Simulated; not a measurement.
# Ni2Ag4O4, r2SCAN: a self-consistent calculation at fixed positions

Program: an electronic-structure code (development build), plane waves with its own PAW datasets. The cell matches entry 1509683 of the Crystallography Open Database, at 1.000 times its volume per atom.

## Input

Lengths are in Å, energies in eV and positions fractional. Keys for the starting density, mixing and convergence are left out.

```yaml
crystal:
  lattice:
    - [0.0, 1.68559564, 16.02194932]
    - [2.91953494, 0.0, 0.0]
    - [0.0, -1.68559564, 8.01097466]
  atoms:
    - { symbol: Ni, position: [0.0, 0.0, 0.0], spin: 2.0 }
    - { symbol: Ni, position: [0.5, 0.5, 0.0], spin: -2.0 }
    - { symbol: Ag, position: [0.21395, 0.0, 0.21395] }
    - { symbol: Ag, position: [0.71395, 0.5, 0.21395] }
    - { symbol: Ag, position: [0.28605, 0.5, 0.78605] }
    - { symbol: Ag, position: [0.78605, 0.0, 0.78605] }
    - { symbol: O, position: [0.37589, 0.0, 0.37589] }
    - { symbol: O, position: [0.87589, 0.5, 0.37589] }
    - { symbol: O, position: [0.12411, 0.5, 0.62411] }
    - { symbol: O, position: [0.62411, 0.0, 0.62411] }
kpoints:
  mp_grid: { grid: [4, 6, 7], shift: [0.0, 0.5, 0.5] }
magnetization:
  spin_polarized: true
scf:
  occupations: { method: fermi_dirac }
hamiltonian:
  pseudopotentials: { kind: paw }
  xc: r2scan
basis:
  ecutwfc: 500
```

## Result

- Free energy: -44376.3719 eV per cell, -4437.6372 eV per atom (its zero depends on the PAW datasets)
- Energy extrapolated to zero smearing: -44376.3011 eV per cell
- Valence electrons: 136
- k-points at the start of the run: 45
- Spin: collinear
- Total spin moment of the cell: about 0.0 μB

Electrons near each atom are the smooth valence density's integral over a sphere (radii in Å: Ni 1.38, Ag 1.40, O 0.95). The spheres may overlap, only waves up to 11 Å⁻¹ are summed, and the values aren't ionic charges. The spin moments are the program's own, from other spheres that don't overlap.

| Atom | Electrons | Spin moment, μB |
|---|---|---|
| Ni 1 | 18.25 | 1.06 |
| Ni 2 | 18.25 | -1.06 |
| Ag 3 | 18.05 | -0.01 |
| Ag 4 | 18.05 | 0.01 |
| Ag 5 | 18.05 | 0.01 |
| Ag 6 | 18.05 | -0.01 |
| O 7 | 5.66 | 0.02 |
| O 8 | 5.66 | -0.02 |
| O 9 | 5.66 | -0.02 |
| O 10 | 5.66 | 0.02 |

Long-wave Fourier components of the smooth valence density, as its integral over the cell times exp(-iG·r), in electrons:

| h k l | d, Å | Re | Im |
|---|---|---|---|
| 2 0 1 | 8.011 | 5.53 | 0.00 |
| 4 0 2 | 4.005 | 17.1 | 0.00 |
| 6 0 3 | 2.670 | 54.1 | 0.00 |
| 0 0 1 | 2.514 | 23.3 | 0.00 |
| 1 1 0 | 2.514 | 23.3 | 0.00 |
| 1 -1 0 | 2.514 | 23.3 | 0.00 |
| 2 0 0 | 2.474 | -14.2 | 0.00 |
| 1 1 1 | 2.474 | -14.2 | 0.00 |
| 1 -1 1 | 2.474 | -14.2 | 0.00 |
| 2 0 2 | 2.330 | 33.9 | 0.00 |
| 3 1 1 | 2.330 | 33.8 | 0.00 |
| 3 -1 1 | 2.330 | 33.8 | 0.00 |
| 4 0 1 | 2.238 | 67.9 | 0.00 |
| 3 1 2 | 2.238 | 67.9 | 0.00 |

This state isn't known to be the ground state.
